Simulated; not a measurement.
# Ni2Na4O4, a composed functional: a self-consistent calculation at fixed positions

Program: an electronic-structure code (development build), plane waves with its own PAW datasets. The cell is strained, with displaced atoms. It was generated, and needn't be a real material.

## Input

Lengths are in Å, energies in eV and positions fractional. Keys for the starting density, mixing and convergence are left out.

```yaml
crystal:
  lattice:
    - [2.796411, -0.000832, -0.02213]
    - [1.399701, -5.0617, 0.015469]
    - [0.064977, 0.043333, -8.172057]
  atoms:
    - { symbol: Ni, position: [0.084643, 0.781292, 0.015685] }
    - { symbol: Ni, position: [0.836944, 0.242656, 0.499689] }
    - { symbol: Na, position: [0.422851, 0.160155, 0.147151] }
    - { symbol: Na, position: [0.581814, 0.767487, 0.669794] }
    - { symbol: Na, position: [0.209755, 0.686305, 0.311684] }
    - { symbol: Na, position: [0.901119, 0.33313, 0.812081] }
    - { symbol: O, position: [0.482694, 0.027353, 0.439656] }
    - { symbol: O, position: [0.505465, 0.011726, 0.933045] }
    - { symbol: O, position: [0.274465, 0.492384, 0.588001] }
    - { symbol: O, position: [0.660971, 0.592582, 0.075268] }
kpoints:
  mp_grid: { grid: [7, 4, 3], shift: [0.5, 0.5, 0.0] }
magnetization:
  spin_polarized: false
scf:
  occupations: { method: methfessel_paxton, width: 0.0741 }
  lower_state_search: "off"
hamiltonian:
  pseudopotentials: { kind: paw }
  xc: { exchange: r2scan, correlation: pbe }
basis:
  ecutwfc: 500
```

## Result

- Free energy: -19919.8620 eV per cell, -1991.9862 eV per atom (its zero depends on the PAW datasets)
- Energy extrapolated to zero smearing: -19919.8620 eV per cell
- Valence electrons: 96
- k-points at the start of the run: 42
- Spin: not polarised

Electrons near each atom are the smooth valence density's integral over a sphere (radii in Å: Ni 1.38, Na 1.40, O 0.95). The spheres may overlap, only waves up to 11 Å⁻¹ are summed, and the values aren't ionic charges.

| Atom | Electrons |
|---|---|
| Ni 1 | 18.94 |
| Ni 2 | 18.42 |
| Na 3 | 8.83 |
| Na 4 | 8.76 |
| Na 5 | 8.48 |
| Na 6 | 8.47 |
| O 7 | 5.74 |
| O 8 | 5.75 |
| O 9 | 5.73 |
| O 10 | 5.82 |

Long-wave Fourier components of the smooth valence density, as its integral over the cell times exp(-iG·r), in electrons:

| h k l | d, Å | Re | Im |
|---|---|---|---|
| 0 0 1 | 8.171 | 1.06 | -0.41 |
| 0 1 0 | 5.061 | 2.82 | 2.75 |
| 0 1 -1 | 4.323 | 1.02 | 25.3 |
| 0 1 1 | 4.282 | 8.22 | 17.0 |
| 0 0 2 | 4.085 | 26.3 | -7.38 |
| 0 1 -2 | 3.196 | 2.84 | -7.47 |
| 0 1 2 | 3.163 | 13.7 | 2.93 |
| 0 0 3 | 2.724 | 0.41 | -6.21 |
| 1 1 0 | 2.696 | 8.25 | -0.33 |
| 1 0 0 | 2.695 | 2.02 | 1.29 |
| 1 0 1 | 2.573 | -7.50 | -7.33 |
| 1 1 1 | 2.570 | 6.78 | 5.34 |
| 1 1 -1 | 2.550 | -19.1 | 12.6 |
| 1 0 -1 | 2.546 | 14.5 | -11.9 |

This state isn't known to be the ground state.
